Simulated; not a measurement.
# Pb2I2F2, Hartree-Fock: a self-consistent calculation at fixed positions

Program: an electronic-structure code (development build), plane waves with its own PAW datasets. The cell matches entry 2200401 of the Crystallography Open Database, at 0.970 times its volume per atom.

## Input

Lengths are in Å, energies in eV and positions fractional. Keys for the starting density, mixing and convergence are left out.

```yaml
crystal:
  lattice:
    - [4.194723, 0.0, 0.0]
    - [0.0, 4.194723, 0.0]
    - [0.0, 0.0, 8.711372]
  atoms:
    - { symbol: Pb, position: [0.25, 0.25, 0.16392] }
    - { symbol: Pb, position: [0.75, 0.75, 0.83608] }
    - { symbol: I, position: [0.25, 0.25, 0.66297] }
    - { symbol: I, position: [0.75, 0.75, 0.33703] }
    - { symbol: F, position: [0.75, 0.25, 0.0] }
    - { symbol: F, position: [0.25, 0.75, 0.0] }
kpoints:
  mp_grid: { grid: [3, 3, 1], shift: [0, 0, 0] }
magnetization:
  spin_polarized: false
scf:
  occupations: { method: fermi_dirac }
hamiltonian:
  pseudopotentials: { kind: paw }
  xc: hf
basis:
  ecutwfc: 420
```

## Result

The hybrid ran on the mesh above. Its free energy and density were then corrected to a 4×4×2 mesh, by adding the change that a PBE run showed between the two meshes.

- Free energy: -40046.8511 eV per cell, -6674.4752 eV per atom (its zero depends on the PAW datasets)
- Valence electrons: 76
- k-points at the start of the run: 3
- Spin: not polarised

Electrons near each atom are the smooth valence density's integral over a sphere (radii in Å: Pb 1.40, I 1.40, F 0.96). The spheres may overlap, only waves up to 11 Å⁻¹ are summed, and the values aren't ionic charges.

| Atom | Electrons |
|---|---|
| Pb 1 | 11.65 |
| Pb 2 | 11.65 |
| I 3 | 15.17 |
| I 4 | 15.17 |
| F 5 | 6.83 |
| F 6 | 6.83 |

Long-wave Fourier components of the smooth valence density, as its integral over the cell times exp(-iG·r), in electrons:

| h k l | d, Å | Re | Im |
|---|---|---|---|
| 0 0 1 | 8.711 | 10.2 | 0.00 |
| 0 0 2 | 4.356 | -8.60 | 0.00 |
| 0 1 1 | 3.779 | 5.23 | 0.00 |
| 0 1 -1 | 3.779 | -5.23 | 0.00 |
| 1 0 1 | 3.779 | 5.23 | 0.00 |
| 1 0 -1 | 3.779 | -5.23 | 0.00 |
| 0 1 2 | 3.021 | -31.3 | 0.00 |
| 0 1 -2 | 3.021 | 31.3 | 0.00 |
| 1 0 2 | 3.021 | -31.3 | 0.00 |
| 1 0 -2 | 3.021 | 31.3 | 0.00 |
| 1 1 0 | 2.966 | -23.6 | 0.00 |
| 1 -1 0 | 2.966 | 23.6 | 0.00 |
| 0 0 3 | 2.904 | 16.1 | 0.00 |
| 1 1 1 | 2.808 | 13.5 | 0.00 |

This state isn't known to be the ground state.
